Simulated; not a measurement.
# Ni2S2Bi, PBEsol: a self-consistent calculation at fixed positions

Program: an electronic-structure code (development build), plane waves with its own PAW datasets. The cell is a known structure type with other elements put in, at an estimated volume. It was generated, and needn't be a real material.

## Input

Lengths are in Å, energies in eV and positions fractional. Keys for the starting density, mixing and convergence are left out.

```yaml
crystal:
  lattice:
    - [3.46163415, 0.0, 0.0]
    - [-1.73081657, 2.99786566, 0.0]
    - [0.0, 0.0, 9.05065295]
  atoms:
    - { symbol: Ni, position: [0.3333, 0.6667, 0.141], spin: 2, spin_axis: [0.16238, 0.9856, 0.04717] }
    - { symbol: Ni, position: [0.6667, 0.3333, 0.859], spin: 2, spin_axis: [-0.14286, 0.57323, 0.80684] }
    - { symbol: S, position: [0.3333, 0.6667, 0.667] }
    - { symbol: S, position: [0.6667, 0.3333, 0.333] }
    - { symbol: Bi, position: [0.0, 0.0, 0.0] }
kpoints:
  mp_grid: { grid: [6, 6, 2], shift: [0.0, 0.0, 0.5] }
magnetization:
  noncollinear: true
  spin_orbit: false
scf:
  occupations: { method: fermi_dirac }
hamiltonian:
  pseudopotentials: { kind: paw }
  xc: pbesol
basis:
  ecutwfc: 420
```

## Result

- Free energy: -25618.0724 eV per cell, -5123.6145 eV per atom (its zero depends on the PAW datasets)
- Energy extrapolated to zero smearing: -25617.9929 eV per cell
- Valence electrons: 63
- k-points at the start of the run: 21
- Spin: spinor wavefunctions, with every site's spin moment under 0.01 μB

Electrons near each atom are the smooth valence density's integral over a sphere (radii in Å: Ni 1.38, S 1.32, Bi 1.40). The spheres may overlap, only waves up to 11 Å⁻¹ are summed, and the values aren't ionic charges.

| Atom | Electrons |
|---|---|
| Ni 1 | 17.93 |
| Ni 2 | 17.93 |
| S 3 | 4.91 |
| S 4 | 4.91 |
| Bi 5 | 13.49 |

Long-wave Fourier components of the smooth valence density, as its integral over the cell times exp(-iG·r), in electrons:

| h k l | d, Å | Re | Im |
|---|---|---|---|
| 0 0 1 | 9.051 | 30.2 | 0.00 |
| 0 0 2 | 4.525 | 0.55 | 0.00 |
| 0 0 3 | 3.017 | -11.0 | 0.00 |
| 0 1 0 | 2.998 | -8.23 | 0.00 |
| 1 0 0 | 2.998 | -8.23 | 0.00 |
| 1 -1 0 | 2.998 | -8.25 | 0.00 |
| 0 1 1 | 2.846 | 14.4 | 0.00 |
| 0 1 -1 | 2.846 | -14.2 | 0.00 |
| 1 0 1 | 2.846 | -14.2 | 0.00 |
| 1 0 -1 | 2.846 | 14.4 | 0.00 |
| 1 -1 1 | 2.846 | 14.4 | 0.00 |
| 1 -1 -1 | 2.846 | -14.2 | 0.00 |
| 0 1 2 | 2.499 | 32.9 | 0.00 |
| 0 1 -2 | 2.499 | -13.9 | 0.00 |

This state isn't known to be the ground state.
